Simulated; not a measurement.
# LiAg2In, r2SCAN: a self-consistent calculation at fixed positions

Program: an electronic-structure code (development build), plane waves with its own PAW datasets. The cell is a known structure type with other elements put in, at an estimated volume, with no exact symmetry. It was generated, and needn't be a real material.

## Input

Lengths are in Å, energies in eV and positions fractional. Keys for the starting density, mixing and convergence are left out.

```yaml
crystal:
  lattice:
    - [-0.02690375, 3.37291195, 3.41190085]
    - [3.22750711, 0.09892382, 3.28607328]
    - [3.26108904, 3.28066631, 0.06534189]
  atoms:
    - { symbol: Li, position: [0.066866, 0.992493, 0.990422] }
    - { symbol: Ag, position: [0.339906, 0.186358, 0.24823] }
    - { symbol: Ag, position: [0.790772, 0.798707, 0.658273] }
    - { symbol: In, position: [0.467006, 0.573954, 0.542457] }
kpoints:
  mp_grid: { grid: [5, 5, 5], shift: [0.5, 0.5, 0.0] }
magnetization:
  spin_polarized: false
scf:
  occupations: { method: fermi_dirac }
  lower_state_search: "off"
hamiltonian:
  pseudopotentials: { kind: paw }
  xc: r2scan
basis:
  ecutwfc: 500
```

## Result

- Free energy: -21024.3787 eV per cell, -5256.0947 eV per atom (its zero depends on the PAW datasets)
- Energy extrapolated to zero smearing: -21024.3632 eV per cell
- Valence electrons: 54
- k-points at the start of the run: 63
- Spin: not polarised

Electrons near each atom are the smooth valence density's integral over a sphere (radii in Å: Li 1.40, Ag 1.40, In 1.40). The spheres may overlap, only waves up to 11 Å⁻¹ are summed, and the values aren't ionic charges.

| Atom | Electrons |
|---|---|
| Li 1 | 2.79 |
| Ag 2 | 18.30 |
| Ag 3 | 18.17 |
| In 4 | 11.78 |

Long-wave Fourier components of the smooth valence density, as the integral over the cell of the density times exp(-iG·r), in electrons:

| h k l | d, Å | Re | Im |
|---|---|---|---|
| 1 0 0 | 3.884 | -11.2 | -0.94 |
| 1 1 1 | 3.842 | -3.40 | 3.72 |
| 0 0 1 | 3.743 | -14.3 | 0.13 |
| 0 1 0 | 3.692 | 4.12 | 4.55 |
| 1 1 0 | 3.312 | -15.0 | 6.61 |
| 1 0 1 | 3.273 | -14.2 | 1.65 |
| 0 1 1 | 3.257 | -17.2 | -14.2 |
| 2 1 1 | 2.398 | 24.7 | -12.2 |
| 1 0 -1 | 2.344 | 21.9 | -11.0 |
| 1 1 2 | 2.312 | 23.7 | -0.33 |
| 1 -1 0 | 2.306 | 21.4 | -4.85 |
| 1 2 1 | 2.301 | 23.7 | -5.57 |
| 0 1 -1 | 2.263 | 22.2 | -4.92 |
| 2 1 0 | 2.034 | -4.36 | -0.28 |

This state isn't known to be the ground state.
